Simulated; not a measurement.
# B4LuAg, BLYP: a self-consistent calculation at fixed positions

Program: an electronic-structure code (development build), plane waves with its own PAW datasets. The cell is a stack of two films. It was generated, and needn't be a real material.

## Input

Lengths are in Å, energies in eV and positions fractional. Keys for the starting density, mixing and convergence are left out.

```yaml
crystal:
  lattice:
    - [3.205516, -0.103738, 0.030925]
    - [-0.708953, -2.878805, -0.035364]
    - [0.067613, 0.067418, 7.123133]
  atoms:
    - { symbol: B, position: [0.791895, 0.00257, 0.382484] }
    - { symbol: B, position: [0.468384, 0.336168, 0.382292] }
    - { symbol: Lu, position: [0.139109, 0.683045, 0.123651] }
    - { symbol: B, position: [0.100159, 0.460706, 0.739923] }
    - { symbol: B, position: [0.097115, 0.981361, 0.866708] }
    - { symbol: Ag, position: [0.598288, 0.990903, 0.616328] }
kpoints:
  mp_grid: { grid: [6, 6, 3], shift: [0.0, 0.5, 0.0] }
magnetization:
  spin_polarized: false
scf:
  occupations: { method: gaussian, width: 0.0212 }
  lower_state_search: "off"
hamiltonian:
  pseudopotentials: { kind: paw }
  xc: blyp
basis:
  ecutwfc: 420
```

## Result

- Free energy: -22979.8169 eV per cell, -3829.9695 eV per atom (its zero depends on the PAW datasets)
- Energy extrapolated to zero smearing: -22979.8167 eV per cell
- Valence electrons: 56
- k-points at the start of the run: 54
- Spin: not polarised

Electrons near each atom are the smooth valence density's integral over a sphere (radii in Å: B 1.15, Lu 1.40, Ag 1.40). The spheres may overlap, only waves up to 11 Å⁻¹ are summed, and the values aren't ionic charges.

| Atom | Electrons |
|---|---|
| B 1 | 3.72 |
| B 2 | 3.20 |
| Lu 3 | 23.37 |
| B 4 | 3.16 |
| B 5 | 3.28 |
| Ag 6 | 19.02 |

Long-wave Fourier components of the smooth valence density, as its integral over the cell times exp(-iG·r), in electrons:

| h k l | d, Å | Re | Im |
|---|---|---|---|
| 0 0 1 | 7.121 | 1.16 | -3.49 |
| 0 0 2 | 3.561 | 0.20 | -27.4 |
| 1 0 0 | 3.137 | 2.29 | -6.67 |
| 0 1 0 | 2.900 | 6.16 | 14.7 |
| 1 0 1 | 2.886 | 4.97 | -27.5 |
| 1 0 -1 | 2.856 | 28.1 | -4.17 |
| 0 1 -1 | 2.704 | -22.2 | -0.73 |
| 0 1 1 | 2.667 | -3.46 | 22.3 |
| 1 -1 0 | 2.391 | -21.3 | 2.66 |
| 0 0 3 | 2.374 | -3.56 | -3.85 |
| 1 0 2 | 2.371 | -7.15 | -0.03 |
| 1 0 -2 | 2.337 | 4.05 | 2.16 |
| 1 -1 1 | 2.285 | -10.9 | -3.89 |
| 0 1 -2 | 2.271 | -12.3 | 3.07 |

This state isn't known to be the ground state.
